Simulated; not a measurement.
# Th2O8Si2, r2SCAN: a self-consistent calculation at fixed positions

Program: an electronic-structure code (development build), plane waves with its own PAW datasets. The cell is strained, with displaced atoms. It was generated, and needn't be a real material.

## Input

Lengths are in Å, energies in eV and positions fractional. Keys for the starting density, mixing and convergence are left out.

```yaml
crystal:
  lattice:
    - [-3.392403, 3.41867, 2.953604]
    - [3.570378, -3.533485, 3.277897]
    - [3.528949, 3.670032, -3.080773]
  atoms:
    - { symbol: Th, position: [0.000797, 0.995586, 0.000631] }
    - { symbol: Th, position: [0.752326, 0.252555, 0.501876] }
    - { symbol: O, position: [0.51711, 0.349755, 0.165679] }
    - { symbol: O, position: [0.101349, 0.439423, 0.339105] }
    - { symbol: O, position: [0.184099, 0.352709, 0.833861] }
    - { symbol: O, position: [0.09173, 0.761198, 0.669216] }
    - { symbol: O, position: [0.232499, 0.90705, 0.337] }
    - { symbol: O, position: [0.650291, 0.481417, 0.835246] }
    - { symbol: O, position: [0.563431, 0.898422, 0.666747] }
    - { symbol: O, position: [0.645772, 0.811588, 0.154358] }
    - { symbol: Si, position: [0.497343, 0.498294, 0.998742] }
    - { symbol: Si, position: [0.248134, 0.748122, 0.497213] }
kpoints:
  mp_grid: { grid: [4, 4, 4], shift: [0.0, 0.0, 0.0] }
magnetization:
  spin_polarized: false
scf:
  occupations: { method: fermi_dirac }
  lower_state_search: "off"
hamiltonian:
  pseudopotentials: { kind: paw }
  xc: r2scan
total_charge: -1
basis:
  ecutwfc: 500
```

## Result

- Free energy: -32321.5939 eV per cell, -2693.4662 eV per atom (its zero depends on the PAW datasets)
- Energy extrapolated to zero smearing: -32321.4760 eV per cell
- Valence electrons: 81
- k-points at the start of the run: 36
- Spin: not polarised

Electrons near each atom are the smooth valence density's integral over a sphere (radii in Å: Th 1.40, O 0.95, Si 1.40). The spheres may overlap, only waves up to 11 Å⁻¹ are summed, and the values aren't ionic charges.

| Atom | Electrons |
|---|---|
| Th 1 | 8.65 |
| Th 2 | 8.65 |
| O 3 | 5.99 |
| O 4 | 6.01 |
| O 5 | 6.05 |
| O 6 | 6.01 |
| O 7 | 5.98 |
| O 8 | 6.05 |
| O 9 | 6.03 |
| O 10 | 6.00 |
| Si 11 | 10.14 |
| Si 12 | 9.79 |

Long-wave Fourier components of the smooth valence density, as its integral over the cell times exp(-iG·r), in electrons:

| h k l | d, Å | Re | Im |
|---|---|---|---|
| 0 0 1 | 5.112 | 0.28 | 0.43 |
| 1 -1 0 | 4.912 | 0.02 | -0.54 |
| 0 1 0 | 4.814 | -0.69 | 0.42 |
| 0 1 -1 | 4.764 | 0.17 | 0.51 |
| 1 0 0 | 4.588 | -0.20 | -0.34 |
| 1 0 -1 | 4.548 | -0.62 | 0.54 |
| 1 -1 -1 | 3.543 | 23.7 | 0.28 |
| 1 -1 1 | 3.541 | 23.1 | -0.13 |
| 1 1 -1 | 3.110 | 0.47 | 0.40 |
| 0 1 1 | 2.902 | -4.50 | -4.20 |
| 0 1 -2 | 2.869 | -4.64 | 4.93 |
| 1 -2 0 | 2.866 | -3.75 | 3.74 |
| 1 -2 1 | 2.855 | -4.73 | -4.62 |
| 1 0 1 | 2.849 | -5.11 | 4.81 |

This state isn't known to be the ground state.
